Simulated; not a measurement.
# Gd4H4Rh, PBE: a self-consistent calculation at fixed positions

Program: an electronic-structure code (development build), plane waves with its own PAW datasets. The cell is a known structure type with other elements put in, at an estimated volume. It was generated, and needn't be a real material.

## Input

Lengths are in Å, energies in eV and positions fractional. Keys for the starting density, mixing and convergence are left out.

```yaml
crystal:
  lattice:
    - [0.0, 0.0, 5.02671439]
    - [3.87300249, -3.87300249, 2.51335669]
    - [3.87300249, 3.87300249, -2.51335669]
  atoms:
    - { symbol: Gd, position: [0.211, 0.184, 0.606] }
    - { symbol: Gd, position: [0.395, 0.394, 0.184] }
    - { symbol: Gd, position: [0.789, 0.816, 0.394] }
    - { symbol: Gd, position: [0.605, 0.606, 0.816] }
    - { symbol: H, position: [0.292, 0.774, 0.358] }
    - { symbol: H, position: [0.066, 0.642, 0.774] }
    - { symbol: H, position: [0.708, 0.226, 0.642] }
    - { symbol: H, position: [0.934, 0.358, 0.226] }
    - { symbol: Rh, position: [0.0, 0.0, 0.0] }
kpoints:
  mp_grid: { grid: [4, 4, 4], shift: [0.0, 0.0, 0.0] }
magnetization:
  spin_polarized: true
scf:
  occupations: { method: fermi_dirac }
hamiltonian:
  pseudopotentials: { kind: paw }
  xc: pbe
basis:
  ecutwfc: 420
```

## Result

- Free energy: -43797.4032 eV per cell, -4866.3781 eV per atom (its zero depends on the PAW datasets)
- Energy extrapolated to zero smearing: -43797.2617 eV per cell
- Valence electrons: 93
- k-points at the start of the run: 36 (the crystal's symmetry wasn't imposed)
- Spin: collinear
- Total spin moment of the cell: about 29.8 μB

Electrons near each atom are the smooth valence density's integral over a sphere (radii in Å: Gd 1.40, H 0.66, Rh 1.40). The spheres may overlap, only waves up to 11 Å⁻¹ are summed, and the values aren't ionic charges. The spin moments are the program's own, from other spheres that don't overlap.

| Atom | Electrons | Spin moment, μB |
|---|---|---|
| Gd 1 | 15.76 | 6.84 |
| Gd 2 | 15.76 | 6.84 |
| Gd 3 | 15.76 | 6.84 |
| Gd 4 | 15.76 | 6.84 |
| H 5 | 0.61 | -0.01 |
| H 6 | 0.61 | -0.01 |
| H 7 | 0.61 | -0.01 |
| H 8 | 0.61 | -0.01 |
| Rh 9 | 15.93 | -0.06 |

Long-wave Fourier components of the smooth valence density, as its integral over the cell times exp(-iG·r), in electrons:

| h k l | d, Å | Re | Im |
|---|---|---|---|
| 0 0 1 | 5.477 | 2.54 | 0.00 |
| 0 1 0 | 5.477 | 2.54 | 0.00 |
| 1 0 0 | 4.217 | 0.04 | 0.00 |
| 1 0 -1 | 4.217 | 0.04 | 0.00 |
| 1 1 0 | 4.217 | 0.04 | 0.00 |
| 1 1 -1 | 4.217 | 0.04 | 0.00 |
| 0 1 -1 | 3.873 | -3.20 | 0.00 |
| 0 1 1 | 3.873 | -3.20 | 0.00 |
| 1 0 1 | 2.852 | 0.78 | 0.00 |
| 1 -1 0 | 2.852 | 47.2 | 0.00 |
| 1 -1 -1 | 2.852 | 0.78 | 0.00 |
| 1 1 1 | 2.852 | 47.2 | 0.00 |
| 1 0 -2 | 2.852 | 47.2 | 0.00 |
| 1 2 0 | 2.852 | 0.78 | 0.00 |

This state isn't known to be the ground state.
